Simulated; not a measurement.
# S2O8H4, a composed functional: a self-consistent calculation at fixed positions

Program: an electronic-structure code (development build), plane waves with its own PAW datasets. The cell is a known structure type with other elements put in, at an estimated volume, with no exact symmetry. It was generated, and needn't be a real material.

## Input

Lengths are in Å, energies in eV and positions fractional. Keys for the starting density, mixing and convergence are left out.

```yaml
crystal:
  lattice:
    - [0.0275536, 4.6029312, 0.01638333]
    - [4.01523042, -2.27746527, 0.04235335]
    - [-1.03765062, 2.26797385, -8.00332946]
  atoms:
    - { symbol: S, position: [0.115284, 0.757243, 0.738327] }
    - { symbol: S, position: [0.928955, 0.251518, 0.252722] }
    - { symbol: O, position: [0.741224, 0.474264, 0.824351] }
    - { symbol: O, position: [0.054107, 0.959439, 0.671379] }
    - { symbol: O, position: [0.260082, 0.507094, 0.185725] }
    - { symbol: O, position: [0.925502, 0.005491, 0.318234] }
    - { symbol: O, position: [0.29547, 0.907215, 0.882696] }
    - { symbol: O, position: [0.252579, 0.577741, 0.595499] }
    - { symbol: O, position: [0.727839, 0.100266, 0.116336] }
    - { symbol: O, position: [0.734487, 0.404287, 0.399062] }
    - { symbol: H, position: [0.482193, 0.129178, 0.864963] }
    - { symbol: H, position: [0.262694, 0.408159, 0.642009] }
    - { symbol: H, position: [0.530863, 0.900668, 0.136681] }
    - { symbol: H, position: [0.769345, 0.618938, 0.362356] }
kpoints:
  mp_grid: { grid: [5, 5, 3], shift: [0.0, 0.5, 0.5] }
magnetization:
  spin_polarized: false
scf:
  occupations: { method: fermi_dirac }
  lower_state_search: "off"
hamiltonian:
  pseudopotentials: { kind: paw }
  xc: { exchange: r2scan, correlation: pbe }
basis:
  ecutwfc: 500
```

## Result

- Free energy: -6418.3339 eV per cell, -458.4524 eV per atom (its zero depends on the PAW datasets)
- Energy extrapolated to zero smearing: -6418.3339 eV per cell
- Valence electrons: 64
- k-points at the start of the run: 38
- Spin: not polarised

Electrons near each atom are the smooth valence density's integral over a sphere (radii in Å: S 1.32, O 0.95, H 0.66). The spheres may overlap, only waves up to 11 Å⁻¹ are summed, and the values aren't ionic charges.

| Atom | Electrons |
|---|---|
| S 1 | 10.07 |
| S 2 | 10.46 |
| O 3 | 5.76 |
| O 4 | 6.12 |
| O 5 | 5.97 |
| O 6 | 6.14 |
| O 7 | 6.14 |
| O 8 | 6.16 |
| O 9 | 6.20 |
| O 10 | 6.03 |
| H 11 | 1.03 |
| H 12 | 0.99 |
| H 13 | 1.11 |
| H 14 | 0.88 |

Long-wave Fourier components of the smooth valence density, as its integral over the cell times exp(-iG·r), in electrons:

| h k l | d, Å | Re | Im |
|---|---|---|---|
| 0 0 1 | 7.998 | -1.48 | -0.46 |
| 0 0 2 | 3.999 | -15.3 | -0.13 |
| 0 1 0 | 3.988 | -0.44 | -0.23 |
| 1 0 0 | 3.958 | 10.3 | 0.24 |
| 1 -1 1 | 3.911 | 12.3 | -1.22 |
| 1 0 1 | 3.816 | 4.49 | -0.07 |
| 1 -1 0 | 3.794 | -7.13 | 0.31 |
| 0 1 -1 | 3.791 | 17.7 | -0.87 |
| 0 1 1 | 3.382 | -5.95 | -0.85 |
| 1 0 -1 | 3.329 | -16.0 | 1.12 |
| 1 -1 2 | 3.287 | 14.5 | -1.35 |
| 1 0 2 | 3.090 | -19.3 | -1.36 |
| 1 -1 -1 | 3.088 | -21.6 | 1.62 |
| 0 1 -2 | 3.049 | -3.00 | 0.11 |

This state isn't known to be the ground state.
